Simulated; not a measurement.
# Tb3In3Rh3, PBE: a self-consistent calculation at fixed positions

Program: an electronic-structure code (development build), plane waves with its own PAW datasets. The cell is disordered. It was generated, and needn't be a real material.

## Input

Lengths are in Å, energies in eV and positions fractional. Keys for the starting density, mixing and convergence are left out.

```yaml
crystal:
  lattice:
    - [5.585797, 1.185838, -1.242147]
    - [-1.347629, 6.226265, 0.515799]
    - [-0.443996, 1.038916, 5.745183]
  atoms:
    - { symbol: Tb, position: [0.440894, 0.536652, 0.212421] }
    - { symbol: Tb, position: [0.323293, 0.008008, 0.814495] }
    - { symbol: Tb, position: [0.207227, 0.549813, 0.652089] }
    - { symbol: In, position: [0.652598, 0.093811, 0.372553] }
    - { symbol: In, position: [0.722452, 0.685028, 0.618403] }
    - { symbol: In, position: [0.198206, 0.003795, 0.297657] }
    - { symbol: Rh, position: [0.832952, 0.984585, 0.850548] }
    - { symbol: Rh, position: [0.927841, 0.591862, 0.150778] }
    - { symbol: Rh, position: [0.668763, 0.325604, 0.933881] }
kpoints:
  mp_grid: { grid: [3, 3, 4], shift: [0.5, 0.0, 0.0] }
magnetization:
  spin_polarized: false
scf:
  occupations: { method: fermi_dirac }
  lower_state_search: "off"
hamiltonian:
  pseudopotentials: { kind: paw }
  xc: pbe
basis:
  ecutwfc: 420
```

## Result

- Free energy: -65818.4567 eV per cell, -7313.1619 eV per atom (its zero depends on the PAW datasets)
- Energy extrapolated to zero smearing: -65817.2524 eV per cell
- Valence electrons: 147
- k-points at the start of the run: 19
- Spin: not polarised

Electrons near each atom are the smooth valence density's integral over a sphere (radii in Å: Tb 1.40, In 1.40, Rh 1.40). The spheres may overlap, only waves up to 11 Å⁻¹ are summed, and the values aren't ionic charges.

| Atom | Electrons |
|---|---|
| Tb 1 | 17.02 |
| Tb 2 | 16.99 |
| Tb 3 | 17.01 |
| In 4 | 11.71 |
| In 5 | 11.78 |
| In 6 | 11.59 |
| Rh 7 | 16.27 |
| Rh 8 | 16.12 |
| Rh 9 | 16.31 |

Long-wave Fourier components of the smooth valence density, as the integral over the cell of the density times exp(-iG·r), in electrons:

| h k l | d, Å | Re | Im |
|---|---|---|---|
| 0 1 0 | 6.150 | -3.80 | 8.05 |
| 1 0 0 | 5.659 | -9.05 | 5.88 |
| 0 0 1 | 5.464 | 12.9 | 7.27 |
| 0 1 1 | 4.779 | 0.17 | 4.95 |
| 1 0 -1 | 4.534 | 2.10 | 9.99 |
| 1 1 0 | 4.267 | 8.15 | 13.4 |
| 1 -1 0 | 4.069 | -4.51 | -12.4 |
| 1 -1 -1 | 4.026 | 5.19 | -13.7 |
| 0 1 -1 | 3.626 | 0.43 | -24.3 |
| 1 0 1 | 3.518 | 0.50 | 14.5 |
| 1 1 1 | 3.364 | 6.79 | -9.79 |
| 1 1 -1 | 3.362 | 16.0 | 2.47 |
| 0 2 0 | 3.075 | 46.2 | -25.5 |
| 0 2 1 | 3.058 | -9.18 | 13.0 |

This state isn't known to be the ground state. Spin polarisation was switched off, and a magnetic state may lie much lower.
